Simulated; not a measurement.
# F10As2, a composed functional: a self-consistent calculation at fixed positions

Program: an electronic-structure code (development build), plane waves with its own PAW datasets. The cell is strained, with displaced atoms. It was generated, and needn't be a real material.

## Input

Lengths are in Å, energies in eV and positions fractional. Keys for the starting density, mixing and convergence are left out.

```yaml
crystal:
  lattice:
    - [2.884429, 4.953005, 0.034511]
    - [-2.766118, 4.884698, -0.011369]
    - [0.050993, 0.01485, 6.292395]
  atoms:
    - { symbol: F, position: [0.338151, 0.318308, 0.972199] }
    - { symbol: F, position: [0.671497, 0.662193, 0.481378] }
    - { symbol: F, position: [0.325023, 0.33962, 0.520844] }
    - { symbol: F, position: [0.666805, 0.66134, 0.008293] }
    - { symbol: F, position: [0.157222, 0.16743, 0.254049] }
    - { symbol: F, position: [0.830972, 0.333362, 0.750041] }
    - { symbol: F, position: [0.674317, 0.162923, 0.252311] }
    - { symbol: F, position: [0.83322, 0.829925, 0.738693] }
    - { symbol: F, position: [0.177167, 0.662019, 0.246178] }
    - { symbol: F, position: [0.331274, 0.844107, 0.744337] }
    - { symbol: As, position: [0.331874, 0.327556, 0.253107] }
    - { symbol: As, position: [0.671198, 0.664592, 0.751008] }
kpoints:
  mp_grid: { grid: [4, 4, 3], shift: [0.0, 0.0, 0.5] }
magnetization:
  spin_polarized: false
scf:
  occupations: { method: fermi_dirac }
  lower_state_search: "off"
hamiltonian:
  pseudopotentials: { kind: paw }
  xc: { exchange: { pbe: 0.25, slater: 0.75 }, correlation: pbe }
basis:
  ecutwfc: 420
```

## Result

- Free energy: -17433.8353 eV per cell, -1452.8196 eV per atom (its zero depends on the PAW datasets)
- Energy extrapolated to zero smearing: -17433.8353 eV per cell
- Valence electrons: 100
- k-points at the start of the run: 26
- Spin: not polarised

Electrons near each atom are the smooth valence density's integral over a sphere (radii in Å: F 0.96, As 1.40). The spheres may overlap, only waves up to 11 Å⁻¹ are summed, and the values aren't ionic charges.

| Atom | Electrons |
|---|---|
| F 1 | 6.70 |
| F 2 | 6.76 |
| F 3 | 6.76 |
| F 4 | 6.83 |
| F 5 | 6.76 |
| F 6 | 6.82 |
| F 7 | 6.71 |
| F 8 | 6.81 |
| F 9 | 6.79 |
| F 10 | 6.74 |
| As 11 | 17.83 |
| As 12 | 18.76 |

Long-wave Fourier components of the smooth valence density, as the integral over the cell of the density times exp(-iG·r), in electrons:

| h k l | d, Å | Re | Im |
|---|---|---|---|
| 0 0 1 | 6.292 | -1.00 | 0.93 |
| 1 0 0 | 4.950 | -17.7 | 0.31 |
| 1 1 0 | 4.918 | -19.1 | -1.12 |
| 0 1 0 | 4.848 | -18.1 | -0.82 |
| 1 0 1 | 3.922 | -27.9 | -0.28 |
| 1 1 1 | 3.883 | 27.0 | -1.65 |
| 1 1 -1 | 3.866 | -26.4 | 0.60 |
| 0 1 -1 | 3.862 | 27.3 | 0.16 |
| 1 0 -1 | 3.860 | 26.5 | 0.63 |
| 0 1 1 | 3.819 | -26.7 | -0.84 |
| 0 0 2 | 3.146 | -31.3 | 0.72 |
| 2 1 0 | 2.866 | 29.5 | 0.12 |
| 1 -1 0 | 2.824 | 29.2 | -0.71 |
| 1 2 0 | 2.806 | 28.9 | 0.74 |

This state isn't known to be the ground state.
